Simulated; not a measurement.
# IrCo2Sr3O6, r2SCAN: a self-consistent calculation at fixed positions

Program: an electronic-structure code (development build), plane waves with its own PAW datasets. The cell is a known structure type with other elements put in, at an estimated volume. It was generated, and needn't be a real material.

## Input

Lengths are in Å, energies in eV and positions fractional. Keys for the starting density, mixing and convergence are left out.

```yaml
crystal:
  lattice:
    - [2.86756061, 4.9537955, 0.0]
    - [2.86756061, -4.9537955, 0.0]
    - [1.96581027, 0.0, -5.4157142]
  atoms:
    - { symbol: Ir, position: [0.0, 0.0, 0.0] }
    - { symbol: Co, position: [0.66744, 0.33256, 0.0] }
    - { symbol: Co, position: [0.33256, 0.66744, 0.0] }
    - { symbol: Sr, position: [0.5, 0.5, 0.5] }
    - { symbol: Sr, position: [0.8322, 0.1678, 0.5] }
    - { symbol: Sr, position: [0.1678, 0.8322, 0.5] }
    - { symbol: O, position: [0.6362, 0.9292, 0.2153] }
    - { symbol: O, position: [0.0708, 0.3638, 0.7847] }
    - { symbol: O, position: [0.3638, 0.0708, 0.7847] }
    - { symbol: O, position: [0.9292, 0.6362, 0.2153] }
    - { symbol: O, position: [0.7788, 0.7788, 0.7946] }
    - { symbol: O, position: [0.2212, 0.2212, 0.2054] }
kpoints:
  mp_grid: { grid: [4, 4, 4], shift: [0.0, 0.0, 0.5] }
magnetization:
  spin_polarized: false
scf:
  occupations: { method: fermi_dirac }
  lower_state_search: "off"
hamiltonian:
  pseudopotentials: { kind: paw }
  xc: r2scan
basis:
  ecutwfc: 500
```

## Result

- Free energy: -36288.7895 eV per cell, -3024.0658 eV per atom (its zero depends on the PAW datasets)
- Energy extrapolated to zero smearing: -36288.5519 eV per cell
- Valence electrons: 117
- k-points at the start of the run: 20
- Spin: not polarised

Electrons near each atom are the smooth valence density's integral over a sphere (radii in Å: Ir 1.40, Co 1.39, Sr 1.40, O 0.95). The spheres may overlap, only waves up to 11 Å⁻¹ are summed, and the values aren't ionic charges.

| Atom | Electrons |
|---|---|
| Ir 1 | 16.50 |
| Co 2 | 16.09 |
| Co 3 | 16.09 |
| Sr 4 | 8.28 |
| Sr 5 | 8.28 |
| Sr 6 | 8.28 |
| O 7 | 5.72 |
| O 8 | 5.72 |
| O 9 | 5.72 |
| O 10 | 5.72 |
| O 11 | 5.72 |
| O 12 | 5.72 |

Long-wave Fourier components of the smooth valence density, as its integral over the cell times exp(-iG·r), in electrons:

| h k l | d, Å | Re | Im |
|---|---|---|---|
| 0 0 1 | 5.416 | 30.1 | 0.00 |
| 1 -1 0 | 4.954 | 3.35 | 0.00 |
| 0 1 0 | 4.735 | 3.24 | 0.00 |
| 1 0 0 | 4.735 | 3.24 | 0.00 |
| 0 1 1 | 4.252 | 1.83 | 0.00 |
| 1 0 1 | 4.252 | 1.83 | 0.00 |
| 1 -1 1 | 3.655 | -0.63 | 0.00 |
| 1 -1 -1 | 3.655 | -0.63 | 0.00 |
| 0 1 -1 | 3.130 | -3.52 | 0.00 |
| 1 0 -1 | 3.130 | -3.52 | 0.00 |
| 1 1 1 | 2.829 | 18.8 | 0.00 |
| 1 -2 0 | 2.816 | 19.0 | 0.00 |
| 2 -1 0 | 2.816 | 19.0 | 0.00 |
| 0 1 2 | 2.729 | -6.41 | 0.00 |

This state isn't known to be the ground state.
